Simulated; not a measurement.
# O2Cl2V2, r2SCAN +U: a self-consistent calculation at fixed positions

Program: an electronic-structure code (development build), plane waves with its own PAW datasets. The cell is a known structure type with other elements put in, at an estimated volume. It was generated, and needn't be a real material.

## Input

Lengths are in Å, energies in eV and positions fractional. Keys for the starting density, mixing and convergence are left out.

```yaml
crystal:
  lattice:
    - [3.722533, 0.0, 0.0]
    - [0.0, 3.304658, 0.0]
    - [0.0, 0.0, 7.910137]
  atoms:
    - { symbol: O, position: [0.75, 0.75, 0.9446] }
    - { symbol: O, position: [0.25, 0.25, 0.0554] }
    - { symbol: Cl, position: [0.25, 0.25, 0.66804] }
    - { symbol: Cl, position: [0.75, 0.75, 0.33196] }
    - { symbol: V, position: [0.25, 0.75, 0.88068] }
    - { symbol: V, position: [0.75, 0.25, 0.11932] }
kpoints:
  mp_grid: { grid: [5, 5, 3], shift: [0.5, 0.5, 0.5] }
magnetization:
  spin_polarized: true
scf:
  occupations: { method: fermi_dirac }
hamiltonian:
  pseudopotentials: { kind: paw }
  xc: r2scan
  hubbard:
    projectors: all-electron-ortho-atomic
    sites: [{ species: V, l: d, u_eff: 5.62 }]
    double_counting: amf
basis:
  ecutwfc: 500
```

## Result

- Free energy: -9151.4307 eV per cell, -1525.2385 eV per atom (its zero depends on the PAW datasets)
- Energy extrapolated to zero smearing: -9151.4307 eV per cell
- Valence electrons: 52
- k-points at the start of the run: 38 (the crystal's symmetry wasn't imposed)
- Spin: collinear, with every site's spin moment under 0.01 μB

Electrons near each atom are the smooth valence density's integral over a sphere (radii in Å: O 0.95, Cl 1.28, V 1.40). The spheres may overlap, only waves up to 11 Å⁻¹ are summed, and the values aren't ionic charges.

| Atom | Electrons |
|---|---|
| O 1 | 5.83 |
| O 2 | 5.83 |
| Cl 3 | 6.31 |
| Cl 4 | 6.31 |
| V 5 | 12.53 |
| V 6 | 12.53 |

Long-wave Fourier components of the smooth valence density, as its integral over the cell times exp(-iG·r), in electrons:

| h k l | d, Å | Re | Im |
|---|---|---|---|
| 0 0 1 | 7.910 | 22.0 | 0.00 |
| 0 0 2 | 3.955 | 4.38 | 0.00 |
| 1 0 1 | 3.368 | 15.8 | 0.00 |
| 1 0 -1 | 3.368 | -15.8 | 0.00 |
| 0 1 1 | 3.049 | -8.01 | 0.00 |
| 0 1 -1 | 3.049 | 8.01 | 0.00 |
| 1 0 2 | 2.711 | 4.85 | 0.00 |
| 1 0 -2 | 2.711 | -4.85 | 0.00 |
| 0 0 3 | 2.637 | 0.45 | 0.00 |
| 0 1 2 | 2.536 | -24.0 | 0.00 |
| 0 1 -2 | 2.536 | 24.0 | 0.00 |
| 1 1 0 | 2.471 | 1.35 | 0.00 |
| 1 -1 0 | 2.471 | -1.35 | 0.00 |
| 1 1 1 | 2.359 | 5.08 | 0.00 |

This state isn't known to be the ground state.
